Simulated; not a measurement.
# BaCl2, r2SCAN: a self-consistent calculation at fixed positions

Program: an electronic-structure code (development build), plane waves with its own PAW datasets. The cell matches entry 9009003 of the Crystallography Open Database, at 1.033 times its volume per atom.

## Input

Lengths are in Å, energies in eV and positions fractional. Keys for the starting density, mixing and convergence are left out.

```yaml
crystal:
  lattice:
    - [0.0, 3.70985798, 3.70985798]
    - [3.70985798, 0.0, 3.70985798]
    - [3.70985798, 3.70985798, 0.0]
  atoms:
    - { symbol: Ba, position: [0.0, 0.0, 0.0] }
    - { symbol: Cl, position: [0.25, 0.25, 0.25] }
    - { symbol: Cl, position: [0.75, 0.75, 0.75] }
kpoints:
  mp_grid: { grid: [4, 4, 4], shift: [0.0, 0.0, 0.0] }
magnetization:
  spin_polarized: false
scf:
  occupations: { method: fermi_dirac }
  lower_state_search: "off"
hamiltonian:
  pseudopotentials: { kind: paw }
  xc: r2scan
basis:
  ecutwfc: 500
```

## Result

- Free energy: -8140.3395 eV per cell, -2713.4465 eV per atom (its zero depends on the PAW datasets)
- Energy extrapolated to zero smearing: -8140.3395 eV per cell
- Valence electrons: 24
- k-points at the start of the run: 8
- Spin: not polarised

Electrons near each atom are the smooth valence density's integral over a sphere (radii in Å: Ba 1.40, Cl 1.28). The spheres may overlap, only waves up to 11 Å⁻¹ are summed, and the values aren't ionic charges.

| Atom | Electrons |
|---|---|
| Ba 1 | 7.28 |
| Cl 2 | 6.25 |
| Cl 3 | 6.25 |

Long-wave Fourier components of the smooth valence density, as its integral over the cell times exp(-iG·r), in electrons:

| h k l | d, Å | Re | Im |
|---|---|---|---|
| 0 0 1 | 4.284 | 5.52 | 0.00 |
| 0 1 0 | 4.284 | 5.52 | 0.00 |
| 1 0 0 | 4.284 | 5.52 | 0.00 |
| 1 1 1 | 4.284 | 5.52 | 0.00 |
| 0 1 1 | 3.710 | -4.46 | 0.00 |
| 1 0 1 | 3.710 | -4.46 | 0.00 |
| 1 1 0 | 3.710 | -4.46 | 0.00 |
| 1 2 1 | 2.623 | 8.26 | 0.00 |
| 2 1 1 | 2.623 | 8.26 | 0.00 |
| 0 1 -1 | 2.623 | 8.26 | 0.00 |
| 1 0 -1 | 2.623 | 8.26 | 0.00 |
| 1 1 2 | 2.623 | 8.26 | 0.00 |
| 1 -1 0 | 2.623 | 8.26 | 0.00 |
| 0 1 2 | 2.237 | 1.61 | 0.00 |

This state isn't known to be the ground state.
